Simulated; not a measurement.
# Sn4Hg4K8Se15, PBE: a self-consistent calculation at fixed positions

Program: an electronic-structure code (development build), plane waves with its own PAW datasets. The cell is a crystal's, with a point defect. It was generated, and needn't be a real material.

## Input

Lengths are in Å, energies in eV and positions fractional. Keys for the starting density, mixing and convergence are left out.

```yaml
crystal:
  lattice:
    - [-3.987723, 11.936793, 3.408544]
    - [4.00715, 3.997159, 10.1847]
    - [3.874927, 3.913419, -3.311328]
  atoms:
    - { symbol: Sn, position: [0.014282, 0.233086, 0.758242] }
    - { symbol: Sn, position: [0.504105, 0.740349, 0.727443] }
    - { symbol: Sn, position: [0.511552, 0.245746, 0.277164] }
    - { symbol: Sn, position: [0.977206, 0.755146, 0.281266] }
    - { symbol: Hg, position: [0.016834, 0.988741, 0.977799] }
    - { symbol: Hg, position: [0.482506, 0.508172, 0.026755] }
    - { symbol: Hg, position: [0.522972, 0.991452, 0.507047] }
    - { symbol: Hg, position: [0.999725, 0.504439, 0.522706] }
    - { symbol: K, position: [0.257302, 0.993057, 0.220423] }
    - { symbol: K, position: [0.745641, 0.49471, 0.258058] }
    - { symbol: K, position: [0.743034, 0.009026, 0.779653] }
    - { symbol: K, position: [0.247473, 0.503675, 0.762625] }
    - { symbol: K, position: [0.756329, 0.240484, 0.485094] }
    - { symbol: K, position: [0.243865, 0.749951, 0.524834] }
    - { symbol: K, position: [0.261048, 0.232247, 0.001067] }
    - { symbol: K, position: [0.740728, 0.757785, 0.036235] }
    - { symbol: Se, position: [0.998571, 0.283126, 0.399247] }
    - { symbol: Se, position: [0.510069, 0.778557, 0.394568] }
    - { symbol: Se, position: [0.508984, 0.272077, 0.847201] }
    - { symbol: Se, position: [0.997536, 0.781268, 0.92552] }
    - { symbol: Se, position: [0.16264, 0.050506, 0.777432] }
    - { symbol: Se, position: [0.688399, 0.526917, 0.796631] }
    - { symbol: Se, position: [0.157657, 0.56034, 0.321089] }
    - { symbol: Se, position: [0.020364, 0.443155, 0.882275] }
    - { symbol: Se, position: [0.501819, 0.968564, 0.851737] }
    - { symbol: Se, position: [0.481205, 0.444786, 0.359475] }
    - { symbol: Se, position: [0.003365, 0.961805, 0.389701] }
    - { symbol: Se, position: [0.815051, 0.23236, 0.941133] }
    - { symbol: Se, position: [0.311833, 0.735414, 0.965356] }
    - { symbol: Se, position: [0.321679, 0.202145, 0.482116] }
    - { symbol: Se, position: [0.814107, 0.721136, 0.457409] }
kpoints:
  mp_grid: { grid: [2, 2, 3], shift: [0.0, 0.5, 0.0] }
magnetization:
  spin_polarized: false
scf:
  occupations: { method: fermi_dirac, width: 0.0388 }
  lower_state_search: "off"
hamiltonian:
  pseudopotentials: { kind: paw }
  xc: pbe
total_charge: 2
basis:
  ecutwfc: 420
```

## Result

- Free energy: -173717.1962 eV per cell, -5603.7805 eV per atom (its zero depends on the PAW datasets)
- Energy extrapolated to zero smearing: -173717.1628 eV per cell
- Valence electrons: 446
- k-points at the start of the run: 6
- Spin: not polarised

Electrons near each atom are the smooth valence density's integral over a sphere (radii in Å: Sn 1.40, Hg 1.40, K 1.40, Se 1.40). The spheres may overlap, only waves up to 11 Å⁻¹ are summed, and the values aren't ionic charges.

| Atom | Electrons |
|---|---|
| Sn 1 | 12.58 |
| Sn 2 | 12.43 |
| Sn 3 | 12.33 |
| Sn 4 | 12.54 |
| Hg 5 | 18.69 |
| Hg 6 | 18.67 |
| Hg 7 | 18.78 |
| Hg 8 | 18.67 |
| K 9 | 7.84 |
| K 10 | 7.84 |
| K 11 | 7.82 |
| K 12 | 7.83 |
| K 13 | 7.84 |
| K 14 | 7.85 |
| K 15 | 7.86 |
| K 16 | 7.84 |
| Se 17 | 15.06 |
| Se 18 | 15.33 |
| Se 19 | 14.89 |
| Se 20 | 15.24 |
| Se 21 | 15.39 |
| Se 22 | 14.87 |
| Se 23 | 15.07 |
| Se 24 | 15.04 |
| Se 25 | 15.29 |
| Se 26 | 15.48 |
| Se 27 | 14.96 |
| Se 28 | 14.95 |
| Se 29 | 14.96 |
| Se 30 | 14.86 |
| Se 31 | 15.11 |

Long-wave Fourier components of the smooth valence density, as its integral over the cell times exp(-iG·r), in electrons:

| h k l | d, Å | Re | Im |
|---|---|---|---|
| 1 0 0 | 11.250 | 9.28 | -12.7 |
| 0 1 0 | 10.346 | -8.15 | 3.69 |
| 1 1 0 | 10.338 | 1.21 | -11.6 |
| 1 -1 0 | 6.308 | 6.86 | -12.3 |
| 2 1 0 | 6.303 | 10.2 | -4.31 |
| 1 0 1 | 6.189 | -3.55 | -4.11 |
| 0 0 1 | 6.162 | -5.79 | 21.7 |
| 1 2 0 | 5.822 | -6.23 | -16.7 |
| 0 1 -1 | 5.707 | -12.6 | -19.8 |
| 2 0 0 | 5.625 | 106 | -3.89 |
| 1 1 1 | 5.544 | 103 | -8.53 |
| 0 2 0 | 5.173 | -0.63 | 4.64 |
| 2 2 0 | 5.169 | 28.7 | 2.42 |
| 1 -1 1 | 5.105 | 0.40 | -29.9 |

This state isn't known to be the ground state.
